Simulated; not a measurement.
# TiSe, a composed functional: a self-consistent calculation at fixed positions

Program: an electronic-structure code (development build), plane waves with its own PAW datasets. The cell is a known structure type with other elements put in, at an estimated volume. It was generated, and needn't be a real material.

## Input

Lengths are in Å, energies in eV and positions fractional. Keys for the starting density, mixing and convergence are left out.

```yaml
crystal:
  lattice:
    - [0.0, 2.669124, 2.669124]
    - [2.669124, 0.0, 2.669124]
    - [2.669124, 2.669124, 0.0]
  atoms:
    - { symbol: Ti, position: [0.0, 0.0, 0.0], spin: 1.0 }
    - { symbol: Se, position: [0.5, 0.5, 0.5], spin: 0.0 }
kpoints:
  mp_grid: { grid: [6, 6, 6], shift: [0, 0, 0] }
magnetization:
  spin_polarized: true
scf:
  occupations: { method: fermi_dirac }
hamiltonian:
  pseudopotentials: { kind: paw }
  xc:
    exchange: pbe
    correlation: pbe
    exx: { coeff: 0.346, omega: 0.152 }
basis:
  ecutwfc: 420
```

## Result

- Free energy: -7972.6860 eV per cell, -3986.3430 eV per atom (its zero depends on the PAW datasets)
- Energy extrapolated to zero smearing: -7972.6856 eV per cell
- Valence electrons: 28
- k-points at the start of the run: 16
- Spin: collinear
- Total spin moment of the cell: about 2.0 μB

Electrons near each atom are the smooth valence density's integral over a sphere (radii in Å: Ti 1.40, Se 1.40). The spheres may overlap, only waves up to 11 Å⁻¹ are summed, and the values aren't ionic charges. The spin moments are the program's own, from other spheres that don't overlap.

| Atom | Electrons | Spin moment, μB |
|---|---|---|
| Ti 1 | 10.81 | 1.59 |
| Se 2 | 15.36 | 0.02 |

Long-wave Fourier components of the smooth valence density, as the integral over the cell of the density times exp(-iG·r), in electrons:

| h k l | d, Å | Re | Im |
|---|---|---|---|
| 0 0 1 | 3.082 | -3.67 | 0.00 |
| 0 1 0 | 3.082 | -3.67 | 0.00 |
| 1 0 0 | 3.082 | -3.67 | 0.00 |
| 1 1 1 | 3.082 | -3.62 | 0.00 |
| 0 1 1 | 2.669 | 16.7 | 0.00 |
| 1 0 1 | 2.669 | 16.7 | 0.00 |
| 1 1 0 | 2.669 | 16.7 | 0.00 |
| 0 1 -1 | 1.887 | 11.8 | 0.00 |
| 1 0 -1 | 1.887 | 11.8 | 0.00 |
| 1 1 2 | 1.887 | 12.0 | 0.00 |
| 1 2 1 | 1.887 | 12.0 | 0.00 |
| 1 -1 0 | 1.887 | 11.8 | 0.00 |
| 2 1 1 | 1.887 | 12.0 | 0.00 |
| 0 1 2 | 1.609 | -2.52 | 0.00 |

This state isn't known to be the ground state.
